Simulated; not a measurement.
# B3Ir, PBE: a self-consistent calculation at fixed positions

Program: an electronic-structure code (development build), plane waves with its own PAW datasets. The cell is a known structure type with other elements put in, at an estimated volume. It was generated, and needn't be a real material.

## Input

Lengths are in Å, energies in eV and positions fractional. Keys for the starting density, mixing and convergence are left out.

```yaml
crystal:
  lattice:
    - [3.251518, 0.0, 0.0]
    - [0.0, 3.251518, 0.0]
    - [0.0, 0.0, 3.251518]
  atoms:
    - { symbol: B, position: [0.0, 0.5, 0.5] }
    - { symbol: B, position: [0.5, 0.0, 0.5] }
    - { symbol: B, position: [0.5, 0.5, 0.0] }
    - { symbol: Ir, position: [0.0, 0.0, 0.0] }
kpoints:
  mp_grid: { grid: [6, 6, 6], shift: [0.0, 0.0, 0.0] }
magnetization:
  spin_polarized: false
scf:
  occupations: { method: fermi_dirac }
  lower_state_search: "off"
hamiltonian:
  pseudopotentials: { kind: paw }
  xc: pbe
basis:
  ecutwfc: 420
```

## Result

- Free energy: -12398.9402 eV per cell, -3099.7351 eV per atom (its zero depends on the PAW datasets)
- Energy extrapolated to zero smearing: -12398.9235 eV per cell
- Valence electrons: 26
- k-points at the start of the run: 20
- Spin: not polarised

Electrons near each atom are the smooth valence density's integral over a sphere (radii in Å: B 1.15, Ir 1.40). The spheres may overlap, only waves up to 11 Å⁻¹ are summed, and the values aren't ionic charges.

| Atom | Electrons |
|---|---|
| B 1 | 2.84 |
| B 2 | 2.84 |
| B 3 | 2.84 |
| Ir 4 | 16.64 |

Long-wave Fourier components of the smooth valence density, as its integral over the cell times exp(-iG·r), in electrons:

| h k l | d, Å | Re | Im |
|---|---|---|---|
| 0 0 1 | 3.252 | 9.22 | 0.00 |
| 0 1 0 | 3.252 | 9.22 | 0.00 |
| 1 0 0 | 3.252 | 9.22 | 0.00 |
| 0 1 1 | 2.299 | 6.46 | 0.00 |
| 0 1 -1 | 2.299 | 6.46 | 0.00 |
| 1 0 1 | 2.299 | 6.46 | 0.00 |
| 1 0 -1 | 2.299 | 6.46 | 0.00 |
| 1 1 0 | 2.299 | 6.46 | 0.00 |
| 1 -1 0 | 2.299 | 6.46 | 0.00 |
| 1 1 1 | 1.877 | 5.94 | 0.00 |
| 1 1 -1 | 1.877 | 5.94 | 0.00 |
| 1 -1 1 | 1.877 | 5.94 | 0.00 |
| 1 -1 -1 | 1.877 | 5.94 | 0.00 |
| 0 0 2 | 1.626 | 3.91 | 0.00 |

This state isn't known to be the ground state.
